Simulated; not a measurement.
# O, PBE: a self-consistent calculation at fixed positions

Program: an electronic-structure code (development build), plane waves with its own PAW datasets. The system is an isolated atom, molecule or cluster in a periodic box.

## Input

Lengths are in Å, energies in eV and positions fractional. Keys for the starting density, mixing and convergence are left out.

```yaml
crystal:
  lattice:
    - [11.309565, 0.0, 0.0]
    - [0.0, 10.046895, 0.0]
    - [0.0, 0.0, 9.241454]
  atoms:
    - { symbol: O, position: [0.379248, 0.237378, 0.446869] }
kpoints:
  mp_grid: { grid: [1, 1, 1], shift: [0.0, 0.0, 0.0] }
magnetization:
  spin_polarized: false
scf:
  occupations: { method: fermi_dirac }
  lower_state_search: "off"
hamiltonian:
  pseudopotentials: { kind: paw }
  xc: pbe
basis:
  ecutwfc: 420
```

## Result

- Free energy: -560.3392 eV per cell, -560.3392 eV per atom (its zero depends on the PAW datasets)
- Energy extrapolated to zero smearing: -560.1482 eV per cell
- Valence electrons: 6
- k-points at the start of the run: 1
- Spin: not polarised

Electrons near each atom are the smooth valence density's integral over a sphere (radii in Å: O 0.95). The spheres may overlap, only waves up to 11 Å⁻¹ are summed, and the values aren't ionic charges.

| Atom | Electrons |
|---|---|
| O 1 | 5.00 |

Long-wave Fourier components of the smooth valence density, as its integral over the cell times exp(-iG·r), in electrons:

| h k l | d, Å | Re | Im |
|---|---|---|---|
| 1 0 0 | 11.310 | -4.24 | -4.01 |
| 0 1 0 | 10.047 | 0.46 | -5.77 |
| 0 0 1 | 9.242 | -5.43 | -1.89 |
| 1 1 0 | 7.511 | -4.19 | 3.77 |
| 1 -1 0 | 7.511 | 3.54 | -4.38 |
| 1 0 1 | 7.156 | 2.58 | 4.97 |
| 1 0 -1 | 7.156 | 5.10 | 2.31 |
| 0 1 1 | 6.802 | -2.23 | 5.09 |
| 0 1 -1 | 6.802 | 1.40 | 5.38 |
| 1 1 1 | 5.829 | 4.99 | -2.10 |
| 1 1 -1 | 5.829 | 2.61 | -4.74 |
| 1 -1 1 | 5.829 | -4.59 | 2.86 |
| 1 -1 -1 | 5.829 | -1.83 | 5.09 |
| 2 0 0 | 5.655 | 0.29 | 5.37 |

This state isn't known to be the ground state.
